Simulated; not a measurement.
# Rb3Au3Sb2, PBEsol: a self-consistent calculation at fixed positions

Program: an electronic-structure code (development build), plane waves with its own PAW datasets. The cell is a slab in vacuum. It was generated, and needn't be a real material.

## Input

Lengths are in Å, energies in eV and positions fractional. Keys for the starting density, mixing and convergence are left out.

```yaml
crystal:
  lattice:
    - [6.482836, 0.0, 0.0]
    - [0.023123, -8.183257, 0.0]
    - [0.0, 0.0, 17.20018]
  atoms:
    - { symbol: Rb, position: [0.461178, 0.463614, 0.024575] }
    - { symbol: Rb, position: [0.973135, 0.168089, 0.070292] }
    - { symbol: Rb, position: [0.472419, 0.474705, 0.269674] }
    - { symbol: Au, position: [0.2187, 0.82015, 0.166836] }
    - { symbol: Au, position: [0.451774, 0.971115, 0.027247] }
    - { symbol: Au, position: [0.718722, 0.81034, 0.167368] }
    - { symbol: Sb, position: [0.960444, 0.562361, 0.165573] }
    - { symbol: Sb, position: [0.455758, 0.067066, 0.17084] }
kpoints:
  mp_grid: { grid: [3, 3, 1], shift: [0.5, 0.5, 0.0] }
magnetization:
  spin_polarized: false
scf:
  occupations: { method: gaussian, width: 0.0658 }
  lower_state_search: "off"
hamiltonian:
  pseudopotentials: { kind: paw }
  xc: pbesol
basis:
  ecutwfc: 420
```

## Result

- Free energy: -61488.4765 eV per cell, -7686.0596 eV per atom (its zero depends on the PAW datasets)
- Energy extrapolated to zero smearing: -61488.4759 eV per cell
- Valence electrons: 114
- k-points at the start of the run: 5
- Spin: not polarised

Electrons near each atom are the smooth valence density's integral over a sphere (radii in Å: Rb 1.40, Au 1.40, Sb 1.40). The spheres may overlap, only waves up to 11 Å⁻¹ are summed, and the values aren't ionic charges.

| Atom | Electrons |
|---|---|
| Rb 1 | 7.43 |
| Rb 2 | 7.45 |
| Rb 3 | 7.44 |
| Au 4 | 17.84 |
| Au 5 | 17.77 |
| Au 6 | 17.83 |
| Sb 7 | 13.18 |
| Sb 8 | 13.22 |

Long-wave Fourier components of the smooth valence density, as its integral over the cell times exp(-iG·r), in electrons:

| h k l | d, Å | Re | Im |
|---|---|---|---|
| 0 0 1 | 17.200 | 67.0 | -75.2 |
| 0 0 2 | 8.600 | -10.9 | -67.7 |
| 0 1 0 | 8.183 | 20.1 | 25.8 |
| 0 1 1 | 7.390 | 44.2 | 3.57 |
| 0 1 -1 | 7.390 | -3.31 | 19.5 |
| 1 0 0 | 6.483 | -22.8 | -7.15 |
| 1 0 1 | 6.066 | -17.0 | 2.04 |
| 1 0 -1 | 6.066 | -12.9 | -13.1 |
| 0 1 2 | 5.928 | 33.0 | -34.9 |
| 0 1 -2 | 5.928 | -11.5 | 1.96 |
| 0 0 3 | 5.733 | -33.8 | -10.6 |
| 1 0 2 | 5.177 | -10.7 | -3.99 |
| 1 0 -2 | 5.177 | -8.36 | -3.97 |
| 1 1 0 | 5.088 | -22.7 | -4.80 |

This state isn't known to be the ground state.
